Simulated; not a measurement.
# HgPtLiIn, r2SCAN: a self-consistent calculation at fixed positions

Program: an electronic-structure code (development build), plane waves with its own PAW datasets. The cell is a known structure type with other elements put in, then strained and with its atoms displaced. It was generated, and needn't be a real material.

## Input

Lengths are in Å, energies in eV and positions fractional. Keys for the starting density, mixing and convergence are left out.

```yaml
crystal:
  lattice:
    - [0.026285, 3.322687, 3.310277]
    - [3.283856, -0.128767, 3.465329]
    - [3.199988, 3.393872, -0.044899]
  atoms:
    - { symbol: Hg, position: [0.490679, 0.508136, 0.513172] }
    - { symbol: Pt, position: [0.227667, 0.251634, 0.308602] }
    - { symbol: Li, position: [0.736924, 0.767245, 0.72696] }
    - { symbol: In, position: [0.005698, 0.017081, 0.994936] }
kpoints:
  mp_grid: { grid: [5, 5, 5], shift: [0.5, 0.0, 0.0] }
magnetization:
  spin_polarized: false
scf:
  occupations: { method: gaussian, width: 0.0213 }
  lower_state_search: "off"
hamiltonian:
  pseudopotentials: { kind: paw }
  xc: r2scan
basis:
  ecutwfc: 500
```

## Result

- Free energy: -32183.1270 eV per cell, -8045.7817 eV per atom (its zero depends on the PAW datasets)
- Energy extrapolated to zero smearing: -32183.1268 eV per cell
- Valence electrons: 54
- k-points at the start of the run: 63
- Spin: not polarised

Electrons near each atom are the smooth valence density's integral over a sphere (radii in Å: Hg 1.40, Pt 1.40, Li 1.40, In 1.40). The spheres may overlap, only waves up to 11 Å⁻¹ are summed, and the values aren't ionic charges.

| Atom | Electrons |
|---|---|
| Hg 1 | 18.65 |
| Pt 2 | 16.96 |
| Li 3 | 2.68 |
| In 4 | 11.45 |

Long-wave Fourier components of the smooth valence density, as its integral over the cell times exp(-iG·r), in electrons:

| h k l | d, Å | Re | Im |
|---|---|---|---|
| 0 1 0 | 4.007 | -5.79 | -11.6 |
| 0 0 1 | 3.873 | -10.9 | -8.77 |
| 1 1 1 | 3.815 | -2.38 | 10.8 |
| 1 0 0 | 3.774 | -4.03 | -12.0 |
| 1 0 1 | 3.418 | 8.41 | 1.93 |
| 1 1 0 | 3.405 | 8.05 | -2.63 |
| 0 1 1 | 3.227 | 8.45 | 1.84 |
| 0 1 -1 | 2.485 | 26.4 | 2.15 |
| 1 2 1 | 2.381 | 25.3 | -4.56 |
| 1 -1 0 | 2.365 | 25.4 | 3.03 |
| 2 1 1 | 2.345 | 25.1 | -1.50 |
| 1 1 2 | 2.328 | 23.4 | -6.16 |
| 1 0 -1 | 2.305 | 23.6 | 4.72 |
| 1 2 0 | 2.099 | -4.46 | 4.43 |

This state isn't known to be the ground state.
